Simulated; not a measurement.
# Zr6Al2Fe, PBE: a self-consistent calculation at fixed positions

Program: an electronic-structure code (development build), plane waves with its own PAW datasets. The cell is strained, with displaced atoms. It was generated, and needn't be a real material.

## Input

Lengths are in Å, energies in eV and positions fractional. Keys for the starting density, mixing and convergence are left out.

```yaml
crystal:
  lattice:
    - [7.828155, -0.055127, 0.149847]
    - [-3.961819, 7.0159, 0.033239]
    - [0.063572, 0.052986, 3.325308]
  atoms:
    - { symbol: Zr, position: [0.252638, 0.004654, 0.491424] }
    - { symbol: Zr, position: [0.745042, 0.7506, 0.445858] }
    - { symbol: Zr, position: [0.998868, 0.248937, 0.482384] }
    - { symbol: Al, position: [0.32598, 0.663481, 0.489813] }
    - { symbol: Al, position: [0.650325, 0.331837, 0.450515] }
    - { symbol: Fe, position: [0.999452, 0.976342, 0.023076] }
    - { symbol: Zr, position: [0.60245, 0.001715, 0.004251] }
    - { symbol: Zr, position: [0.384199, 0.389478, 0.962989] }
    - { symbol: Zr, position: [0.005188, 0.605505, 0.971203] }
kpoints:
  mp_grid: { grid: [3, 3, 5], shift: [0.0, 0.0, 0.5] }
magnetization:
  spin_polarized: false
scf:
  occupations: { method: fermi_dirac }
  lower_state_search: "off"
hamiltonian:
  pseudopotentials: { kind: paw }
  xc: pbe
basis:
  ecutwfc: 420
```

## Result

- Free energy: -30660.9562 eV per cell, -3406.7729 eV per atom (its zero depends on the PAW datasets)
- Energy extrapolated to zero smearing: -30660.8044 eV per cell
- Valence electrons: 94
- k-points at the start of the run: 23
- Spin: not polarised

Electrons near each atom are the smooth valence density's integral over a sphere (radii in Å: Zr 1.40, Al 1.40, Fe 1.40). The spheres may overlap, only waves up to 11 Å⁻¹ are summed, and the values aren't ionic charges.

| Atom | Electrons |
|---|---|
| Zr 1 | 10.21 |
| Zr 2 | 10.19 |
| Zr 3 | 10.05 |
| Al 4 | 2.24 |
| Al 5 | 2.20 |
| Fe 6 | 16.15 |
| Zr 7 | 10.01 |
| Zr 8 | 10.04 |
| Zr 9 | 10.00 |

Long-wave Fourier components of the smooth valence density, as its integral over the cell times exp(-iG·r), in electrons:

| h k l | d, Å | Re | Im |
|---|---|---|---|
| 0 1 0 | 6.985 | 17.2 | 1.52 |
| 1 -1 0 | 6.869 | 16.8 | -1.57 |
| 1 0 0 | 6.783 | 16.7 | -1.07 |
| 1 -2 0 | 4.028 | -2.52 | -2.41 |
| 1 1 0 | 3.976 | -3.62 | 3.93 |
| 2 -1 0 | 3.912 | -2.68 | -3.16 |
| 0 2 0 | 3.493 | 13.9 | 3.16 |
| 2 -2 0 | 3.435 | 15.0 | -2.96 |
| 2 0 0 | 3.392 | 14.2 | -0.36 |
| 0 0 1 | 3.322 | 10.4 | -2.89 |
| 1 0 1 | 3.043 | 6.06 | -2.06 |
| 0 1 1 | 3.038 | 4.43 | -1.98 |
| 1 -1 1 | 3.012 | 3.15 | -4.50 |
| 1 -1 -1 | 2.970 | 1.81 | 1.37 |

This state isn't known to be the ground state.
